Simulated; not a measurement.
# DyS2Cs, a composed functional: a self-consistent calculation at fixed positions

Program: an electronic-structure code (development build), plane waves with its own PAW datasets. The cell is a slab in vacuum. It was generated, and needn't be a real material.

## Input

Lengths are in Å, energies in eV and positions fractional. Keys for the starting density, mixing and convergence are left out.

```yaml
crystal:
  lattice:
    - [8.121776, 0.0, 0.0]
    - [1.047926, -3.973426, 0.0]
    - [0.0, 0.0, 13.019349]
  atoms:
    - { symbol: Dy, position: [0.471939, 0.22266, 0.160897] }
    - { symbol: S, position: [0.616845, 0.680707, 0.085618] }
    - { symbol: S, position: [0.267185, 0.806803, 0.218165] }
    - { symbol: Cs, position: [0.965646, 0.923218, 0.019841] }
kpoints:
  mp_grid: { grid: [3, 5, 1], shift: [0.0, 0.5, 0.0] }
magnetization:
  spin_polarized: false
scf:
  occupations: { method: gaussian, width: 0.0256 }
  lower_state_search: "off"
hamiltonian:
  pseudopotentials: { kind: paw }
  xc: { exchange: b88, correlation: pbe }
basis:
  ecutwfc: 420
```

## Result

- Free energy: -18141.7270 eV per cell, -4535.4318 eV per atom (its zero depends on the PAW datasets)
- Energy extrapolated to zero smearing: -18141.7176 eV per cell
- Valence electrons: 41
- k-points at the start of the run: 8
- Spin: not polarised

Electrons near each atom are the smooth valence density's integral over a sphere (radii in Å: Dy 1.40, S 1.32, Cs 1.40). The spheres may overlap, only waves up to 11 Å⁻¹ are summed, and the values aren't ionic charges.

| Atom | Electrons |
|---|---|
| Dy 1 | 17.97 |
| S 2 | 5.41 |
| S 3 | 5.24 |
| Cs 4 | 6.69 |

Long-wave Fourier components of the smooth valence density, as the integral over the cell of the density times exp(-iG·r), in electrons:

| h k l | d, Å | Re | Im |
|---|---|---|---|
| 0 0 1 | 13.019 | 24.6 | -26.3 |
| 1 0 0 | 7.853 | -15.5 | -3.48 |
| 1 0 1 | 6.725 | -12.2 | 18.3 |
| 1 0 -1 | 6.725 | -0.27 | -14.4 |
| 0 0 2 | 6.510 | -3.34 | -24.3 |
| 1 0 2 | 5.012 | 9.91 | 24.8 |
| 1 0 -2 | 5.012 | 12.5 | -7.96 |
| 0 0 3 | 4.340 | -13.3 | -4.41 |
| 1 1 0 | 3.978 | 0.89 | 11.2 |
| 0 1 0 | 3.973 | 6.33 | -4.98 |
| 2 0 0 | 3.927 | 14.6 | 3.98 |
| 1 1 1 | 3.804 | 8.81 | 7.69 |
| 1 1 -1 | 3.804 | -7.83 | 5.49 |
| 0 1 1 | 3.800 | -2.44 | -4.80 |

This state isn't known to be the ground state. Spin polarisation was switched off, and a magnetic state may lie much lower.
